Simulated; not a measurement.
# Pb4F4Cl4, PBE: a self-consistent calculation at fixed positions

Program: an electronic-structure code (development build), plane waves with its own PAW datasets. The cell is a slab in vacuum. It was generated, and needn't be a real material.

## Input

Lengths are in Å, energies in eV and positions fractional. Keys for the starting density, mixing and convergence are left out.

```yaml
crystal:
  lattice:
    - [7.450719, 0.0, 0.0]
    - [0.012685, 3.997775, 0.0]
    - [0.0, 0.0, 22.97308254]
  atoms:
    - { symbol: Pb, position: [0.205995, 0.987489, 0.36383233] }
    - { symbol: Pb, position: [0.240568, 0.95929, 0.54337047] }
    - { symbol: Pb, position: [0.815527, 0.476387, 0.45351607] }
    - { symbol: Pb, position: [0.848491, 0.4363, 0.63616767] }
    - { symbol: F, position: [0.02392, 0.002447, 0.45501993] }
    - { symbol: F, position: [0.047096, 0.97083, 0.63282228] }
    - { symbol: F, position: [0.008033, 0.484101, 0.36794934] }
    - { symbol: F, position: [0.037756, 0.485614, 0.54084337] }
    - { symbol: Cl, position: [0.646116, 0.999991, 0.37046477] }
    - { symbol: Cl, position: [0.676129, 0.963595, 0.54873024] }
    - { symbol: Cl, position: [0.364846, 0.485089, 0.4596759] }
    - { symbol: Cl, position: [0.403573, 0.456571, 0.62996626] }
kpoints:
  mp_grid: { grid: [3, 5, 1], shift: [0.5, 0.0, 0.0] }
magnetization:
  spin_polarized: false
scf:
  occupations: { method: fermi_dirac }
hamiltonian:
  pseudopotentials: { kind: paw }
  xc: pbe
basis:
  ecutwfc: 420
efield:
  axis: 3
  dipole_correction: true
```

## Result

- Free energy: -55185.3906 eV per cell, -4598.7825 eV per atom (its zero depends on the PAW datasets)
- Energy extrapolated to zero smearing: -55185.3905 eV per cell
- Valence electrons: 112
- k-points at the start of the run: 8
- Spin: not polarised

Electrons near each atom are the smooth valence density's integral over a sphere (radii in Å: Pb 1.40, F 0.96, Cl 1.28). The spheres may overlap, only waves up to 11 Å⁻¹ are summed, and the values aren't ionic charges.

| Atom | Electrons |
|---|---|
| Pb 1 | 11.68 |
| Pb 2 | 11.77 |
| Pb 3 | 11.74 |
| Pb 4 | 11.68 |
| F 5 | 6.67 |
| F 6 | 6.65 |
| F 7 | 6.65 |
| F 8 | 6.67 |
| Cl 9 | 6.16 |
| Cl 10 | 6.17 |
| Cl 11 | 6.19 |
| Cl 12 | 6.16 |

Long-wave Fourier components of the smooth valence density, as its integral over the cell times exp(-iG·r), in electrons:

| h k l | d, Å | Re | Im |
|---|---|---|---|
| 0 0 1 | 22.973 | -90.3 | -0.02 |
| 0 0 2 | 11.486 | 39.8 | 0.12 |
| 0 0 3 | 7.658 | 7.20 | -0.26 |
| 1 0 0 | 7.451 | 26.3 | -5.38 |
| 1 0 1 | 7.087 | -25.4 | 4.81 |
| 1 0 -1 | 7.087 | -16.2 | 4.13 |
| 1 0 2 | 6.251 | 11.4 | -2.13 |
| 1 0 -2 | 6.251 | 4.59 | -2.69 |
| 0 0 4 | 5.743 | -25.5 | 0.33 |
| 1 0 3 | 5.340 | 8.07 | -1.24 |
| 1 0 -3 | 5.340 | -0.48 | 2.55 |
| 0 0 5 | 4.595 | 13.7 | -0.23 |
| 1 0 4 | 4.549 | -21.5 | 3.22 |
| 1 0 -4 | 4.549 | 5.94 | -3.91 |

This state isn't known to be the ground state.
